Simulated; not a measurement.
# Os4Hf4, BLYP +U: a self-consistent calculation at fixed positions

Program: an electronic-structure code (development build), plane waves with its own PAW datasets. The cell is strained, with displaced atoms. It was generated, and needn't be a real material.

## Input

Lengths are in Å, energies in eV and positions fractional. Keys for the starting density, mixing and convergence are left out.

```yaml
crystal:
  lattice:
    - [6.503355, -0.006087, 0.004547]
    - [-0.006087, 6.51481, 0.001687]
    - [0.002274, 0.000844, 3.247946]
  atoms:
    - { symbol: Os, position: [0.255636, 0.248663, 0.471315] }
    - { symbol: Os, position: [0.235987, 0.739109, 0.496545] }
    - { symbol: Os, position: [0.758538, 0.232376, 0.498747] }
    - { symbol: Os, position: [0.745837, 0.755617, 0.471825] }
    - { symbol: Hf, position: [0.004029, 0.999139, 0.00338] }
    - { symbol: Hf, position: [0.993912, 0.518981, 0.971135] }
    - { symbol: Hf, position: [0.483047, 0.983547, 0.953316] }
    - { symbol: Hf, position: [0.4913, 0.497479, 0.003252] }
kpoints:
  mp_grid: { grid: [3, 3, 6], shift: [0.0, 0.5, 0.0] }
magnetization:
  spin_polarized: false
scf:
  occupations: { method: gaussian, width: 0.2063 }
  lower_state_search: "off"
hamiltonian:
  pseudopotentials: { kind: paw }
  xc: blyp
  hubbard:
    projectors: all-electron-ortho-atomic
    sites: [{ species: Os, l: d, u_eff: 1.96 }]
basis:
  ecutwfc: 420
```

## Result

- Free energy: -108615.2390 eV per cell, -13576.9049 eV per atom (its zero depends on the PAW datasets)
- Energy extrapolated to zero smearing: -108615.2244 eV per cell
- Valence electrons: 168
- k-points at the start of the run: 28
- Spin: not polarised

Electrons near each atom are the smooth valence density's integral over a sphere (radii in Å: Os 1.40, Hf 1.40). The spheres may overlap, only waves up to 11 Å⁻¹ are summed, and the values aren't ionic charges.

| Atom | Electrons |
|---|---|
| Os 1 | 15.00 |
| Os 2 | 15.14 |
| Os 3 | 14.92 |
| Os 4 | 15.04 |
| Hf 5 | 24.27 |
| Hf 6 | 24.24 |
| Hf 7 | 24.22 |
| Hf 8 | 24.17 |

Eigenvalues of the Hubbard occupation matrices (for one spin):

- Os 1 5d: 0.55 0.57 0.81 0.81 0.83
- Os 2 5d: 0.55 0.58 0.81 0.82 0.82
- Os 3 5d: 0.55 0.57 0.81 0.81 0.82
- Os 4 5d: 0.54 0.58 0.81 0.82 0.82

Long-wave Fourier components of the smooth valence density, as its integral over the cell times exp(-iG·r), in electrons:

| h k l | d, Å | Re | Im |
|---|---|---|---|
| 0 1 0 | 6.515 | 1.27 | 4.99 |
| 1 0 0 | 6.503 | 1.28 | -3.41 |
| 1 -1 0 | 4.607 | 0.38 | -1.24 |
| 1 1 0 | 4.598 | 0.32 | 1.48 |
| 0 2 0 | 3.257 | 33.1 | -2.83 |
| 2 0 0 | 3.252 | 33.3 | 5.89 |
| 0 0 1 | 3.248 | 32.9 | 4.03 |
| 1 -2 0 | 2.915 | -1.22 | 5.76 |
| 2 -1 0 | 2.912 | -4.11 | -3.82 |
| 1 2 0 | 2.910 | -0.15 | -10.5 |
| 1 0 1 | 2.907 | 0.08 | -4.23 |
| 0 1 1 | 2.907 | -1.94 | 5.22 |
| 2 1 0 | 2.907 | 2.17 | 3.36 |
| 0 1 -1 | 2.906 | -0.36 | 1.67 |

This state isn't known to be the ground state.
